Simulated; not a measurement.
# VZn3, a composed functional: a self-consistent calculation at fixed positions

Program: an electronic-structure code (development build), plane waves with its own PAW datasets. The cell is strained, with displaced atoms. It was generated, and needn't be a real material.

## Input

Lengths are in Å, energies in eV and positions fractional. Keys for the starting density, mixing and convergence are left out.

```yaml
crystal:
  lattice:
    - [3.897405, 0.054703, -0.084086]
    - [0.054703, 3.928923, -0.020376]
    - [-0.084086, -0.020376, 3.765036]
  atoms:
    - { symbol: V, position: [0.026395, 0.034334, 0.975933], spin: 2.0 }
    - { symbol: Zn, position: [0.993551, 0.546441, 0.448192] }
    - { symbol: Zn, position: [0.562343, 0.963358, 0.491425] }
    - { symbol: Zn, position: [0.55234, 0.497996, 0.990248] }
kpoints:
  mp_grid: { grid: [3, 3, 3], shift: [0, 0, 0] }
magnetization:
  spin_polarized: true
scf:
  occupations: { method: cold, width: 0.0959 }
hamiltonian:
  pseudopotentials: { kind: paw }
  xc: { preset: r2scan0, exx: 0.257 }
basis:
  ecutwfc: 500
```

## Result

The hybrid ran on the mesh above. Its free energy and density were then corrected to a 5×5×5 mesh, by adding the change that an r2SCAN run showed between the two meshes.

- Free energy: -12887.4086 eV per cell, -3221.8522 eV per atom (its zero depends on the PAW datasets)
- Valence electrons: 49
- k-points at the start of the run: 14
- Spin: collinear
- Total spin moment of the cell: about 1.4 μB

Electrons near each atom are the smooth valence density's integral over a sphere (radii in Å: V 1.40, Zn 1.40). The spheres may overlap, only waves up to 11 Å⁻¹ are summed, and the values aren't ionic charges. The spin moments are the program's own, from other spheres that don't overlap.

| Atom | Electrons | Spin moment, μB |
|---|---|---|
| V 1 | 12.01 | 1.78 |
| Zn 2 | 11.58 | -0.03 |
| Zn 3 | 11.57 | -0.03 |
| Zn 4 | 11.53 | -0.04 |

Long-wave Fourier components of the smooth valence density, as the integral over the cell of the density times exp(-iG·r), in electrons:

| h k l | d, Å | Re | Im |
|---|---|---|---|
| 0 1 0 | 3.928 | 0.15 | 2.73 |
| 1 0 0 | 3.893 | 1.32 | 5.55 |
| 0 0 1 | 3.762 | 0.54 | -1.51 |
| 1 1 0 | 2.804 | -0.94 | -2.10 |
| 1 0 -1 | 2.767 | -0.58 | -0.54 |
| 0 1 -1 | 2.730 | -2.22 | -8.45 |
| 1 -1 0 | 2.728 | 1.14 | -0.24 |
| 0 1 1 | 2.704 | -0.06 | -3.05 |
| 1 0 1 | 2.648 | -0.06 | -3.46 |
| 1 1 -1 | 2.291 | 25.2 | -11.3 |
| 1 -1 -1 | 2.234 | 25.1 | -7.69 |
| 1 1 1 | 2.208 | 26.6 | -3.42 |
| 1 -1 1 | 2.184 | 23.8 | -0.16 |
| 0 2 0 | 1.964 | 22.2 | -2.82 |

This state isn't known to be the ground state. The atoms' spin moments are those before the correction to the finer mesh.
